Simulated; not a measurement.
# Mn2Ga2Ge2, PBE: a self-consistent calculation at fixed positions

Program: an electronic-structure code (development build), plane waves with its own PAW datasets. The cell is a known structure type with other elements put in, then strained and with its atoms displaced. It was generated, and needn't be a real material.

## Input

Lengths are in Å, energies in eV and positions fractional. Keys for the starting density, mixing and convergence are left out.

```yaml
crystal:
  lattice:
    - [4.059606, 0.000882, 0.026888]
    - [0.000882, 4.103394, -0.007637]
    - [0.040758, -0.011576, 6.065546]
  atoms:
    - { symbol: Mn, position: [0.960185, 0.927129, 0.010791] }
    - { symbol: Mn, position: [0.517733, 0.477346, 0.99251] }
    - { symbol: Ga, position: [0.503284, 0.001127, 0.756991] }
    - { symbol: Ga, position: [0.057478, 0.531915, 0.302703] }
    - { symbol: Ge, position: [0.524514, 0.033064, 0.283535] }
    - { symbol: Ge, position: [0.98817, 0.467715, 0.716851] }
kpoints:
  mp_grid: { grid: [5, 5, 3], shift: [0.5, 0.0, 0.0] }
magnetization:
  spin_polarized: false
scf:
  occupations: { method: fermi_dirac }
  lower_state_search: "off"
hamiltonian:
  pseudopotentials: { kind: paw }
  xc: pbe
basis:
  ecutwfc: 420
```

## Result

- Free energy: -23952.8191 eV per cell, -3992.1365 eV per atom (its zero depends on the PAW datasets)
- Energy extrapolated to zero smearing: -23952.6882 eV per cell
- Valence electrons: 84
- k-points at the start of the run: 38
- Spin: not polarised

Electrons near each atom are the smooth valence density's integral over a sphere (radii in Å: Mn 1.40, Ga 1.40, Ge 1.40). The spheres may overlap, only waves up to 11 Å⁻¹ are summed, and the values aren't ionic charges.

| Atom | Electrons |
|---|---|
| Mn 1 | 14.65 |
| Mn 2 | 14.67 |
| Ga 3 | 12.13 |
| Ga 4 | 12.02 |
| Ge 5 | 12.90 |
| Ge 6 | 12.93 |

Long-wave Fourier components of the smooth valence density, as its integral over the cell times exp(-iG·r), in electrons:

| h k l | d, Å | Re | Im |
|---|---|---|---|
| 0 0 1 | 6.065 | 18.6 | 0.35 |
| 0 1 0 | 4.103 | -0.92 | 1.12 |
| 1 0 0 | 4.059 | -0.90 | 3.46 |
| 0 1 -1 | 3.405 | 0.14 | 6.01 |
| 1 0 1 | 3.394 | -6.15 | 5.24 |
| 0 1 1 | 3.393 | 4.69 | 1.25 |
| 1 0 -1 | 3.353 | -1.16 | 4.12 |
| 0 0 2 | 3.033 | -13.1 | 6.03 |
| 1 1 0 | 2.886 | -16.4 | 12.8 |
| 1 -1 0 | 2.885 | -16.6 | -2.44 |
| 1 -1 1 | 2.618 | 24.0 | -5.61 |
| 1 1 1 | 2.613 | 31.9 | 3.02 |
| 1 1 -1 | 2.599 | 12.1 | 6.80 |
| 1 -1 -1 | 2.593 | 24.7 | -4.19 |

This state isn't known to be the ground state.
